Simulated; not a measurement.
# P2, PBE: a self-consistent calculation at fixed positions

Program: an electronic-structure code (development build), plane waves with its own PAW datasets. The cell is a known structure type with other elements put in, then strained and with its atoms displaced. It was generated, and needn't be a real material.

## Input

Lengths are in Å, energies in eV and positions fractional. Keys for the starting density, mixing and convergence are left out.

```yaml
crystal:
  lattice:
    - [1.718508, 3.027475, 0.011655]
    - [-1.794937, 3.071601, 0.046286]
    - [-0.006907, -2.001744, 3.33211]
  atoms:
    - { symbol: P, position: [0.155445, 0.245147, 0.701124] }
    - { symbol: P, position: [0.732118, 0.801287, 0.312099] }
kpoints:
  mp_grid: { grid: [6, 6, 5], shift: [0.5, 0.5, 0.0] }
magnetization:
  spin_polarized: false
scf:
  occupations: { method: fermi_dirac }
  lower_state_search: "off"
hamiltonian:
  pseudopotentials: { kind: paw }
  xc: pbe
basis:
  ecutwfc: 420
```

## Result

- Free energy: -1511.0641 eV per cell, -755.5321 eV per atom (its zero depends on the PAW datasets)
- Energy extrapolated to zero smearing: -1511.0563 eV per cell
- Valence electrons: 10
- k-points at the start of the run: 90
- Spin: not polarised

Electrons near each atom are the smooth valence density's integral over a sphere (radii in Å: P 1.39). The spheres may overlap, only waves up to 11 Å⁻¹ are summed, and the values aren't ionic charges.

| Atom | Electrons |
|---|---|
| P 1 | 4.42 |
| P 2 | 4.42 |

Long-wave Fourier components of the smooth valence density, as its integral over the cell times exp(-iG·r), in electrons:

| h k l | d, Å | Re | Im |
|---|---|---|---|
| 0 0 1 | 3.350 | -1.43 | 0.06 |
| 0 1 0 | 2.963 | 0.59 | -0.09 |
| 1 1 -1 | 2.902 | -0.20 | -0.05 |
| 1 0 0 | 2.879 | 0.69 | 0.26 |
| 1 1 0 | 2.628 | -2.22 | -0.47 |
| 0 1 -1 | 2.594 | -2.29 | 0.24 |
| 1 0 -1 | 2.591 | -2.13 | -0.89 |
| 0 1 1 | 1.972 | 0.43 | -0.08 |
| 1 0 1 | 1.922 | 0.30 | 0.10 |
| 1 1 -2 | 1.922 | 0.37 | 0.11 |
| 1 2 -1 | 1.778 | 0.07 | 0.01 |
| 1 -1 0 | 1.756 | 0.03 | 0.02 |
| 1 1 1 | 1.693 | -0.14 | -0.02 |
| 1 0 -2 | 1.678 | -0.02 | -0.01 |

This state isn't known to be the ground state.
